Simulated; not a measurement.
# Ca4Ge4Al2, a composed functional: a self-consistent calculation at fixed positions

Program: an electronic-structure code (development build), plane waves with its own PAW datasets. The cell is a known structure type with other elements put in, at an estimated volume. It was generated, and needn't be a real material.

## Input

Lengths are in Å, energies in eV and positions fractional. Keys for the starting density, mixing and convergence are left out.

```yaml
crystal:
  lattice:
    - [-5.114308, 0.0, 2.967915]
    - [5.114308, 0.0, 2.967915]
    - [0.0, 7.652139, 2.967915]
  atoms:
    - { symbol: Ca, position: [0.30638, 0.6416, 0.09872] }
    - { symbol: Ca, position: [0.74032, 0.4051, 0.90128] }
    - { symbol: Ca, position: [0.3916, 0.55638, 0.59872] }
    - { symbol: Ca, position: [0.1551, 0.99032, 0.40128] }
    - { symbol: Ge, position: [0.74642, 0.069, 0.24458] }
    - { symbol: Ge, position: [0.31358, 0.991, 0.75542] }
    - { symbol: Ge, position: [0.819, 0.99642, 0.74458] }
    - { symbol: Ge, position: [0.741, 0.56358, 0.25542] }
    - { symbol: Al, position: [0.0, 0.0, 0.0] }
    - { symbol: Al, position: [0.75, 0.25, 0.5] }
kpoints:
  mp_grid: { grid: [4, 4, 3], shift: [0.5, 0.5, 0.0] }
magnetization:
  spin_polarized: false
scf:
  occupations: { method: cold, width: 0.1813 }
  lower_state_search: "off"
hamiltonian:
  pseudopotentials: { kind: paw }
  xc: { exchange: r2scan, correlation: pbesol }
basis:
  ecutwfc: 500
```

## Result

- Free energy: -25623.7984 eV per cell, -2562.3798 eV per atom (its zero depends on the PAW datasets)
- Energy extrapolated to zero smearing: -25623.8002 eV per cell
- Valence electrons: 102
- k-points at the start of the run: 16
- Spin: not polarised

Electrons near each atom are the smooth valence density's integral over a sphere (radii in Å: Ca 1.40, Ge 1.40, Al 1.40). The spheres may overlap, only waves up to 11 Å⁻¹ are summed, and the values aren't ionic charges.

| Atom | Electrons |
|---|---|
| Ca 1 | 8.43 |
| Ca 2 | 8.43 |
| Ca 3 | 8.43 |
| Ca 4 | 8.43 |
| Ge 5 | 13.09 |
| Ge 6 | 13.09 |
| Ge 7 | 13.09 |
| Ge 8 | 13.09 |
| Al 9 | 2.22 |
| Al 10 | 2.22 |

Long-wave Fourier components of the smooth valence density, as its integral over the cell times exp(-iG·r), in electrons:

| h k l | d, Å | Re | Im |
|---|---|---|---|
| 0 1 0 | 4.867 | 14.8 | 3.71 |
| 0 1 1 | 4.867 | -3.71 | 14.8 |
| 1 0 0 | 4.867 | -3.71 | 14.8 |
| 1 0 1 | 4.867 | 14.8 | 3.71 |
| 1 -1 1 | 4.252 | -9.78 | 0.00 |
| 1 -1 -1 | 4.252 | -9.78 | 0.00 |
| 0 0 2 | 3.826 | -33.2 | 0.00 |
| 0 1 2 | 3.619 | -14.0 | 9.07 |
| 0 1 -1 | 3.619 | -9.07 | -14.0 |
| 1 0 2 | 3.619 | -9.07 | -14.0 |
| 1 0 -1 | 3.619 | -14.0 | 9.07 |
| 1 -1 2 | 3.064 | 20.9 | 0.00 |
| 1 -1 -2 | 3.064 | -20.9 | 0.00 |
| 1 -2 0 | 2.903 | -2.85 | 3.55 |

This state isn't known to be the ground state.
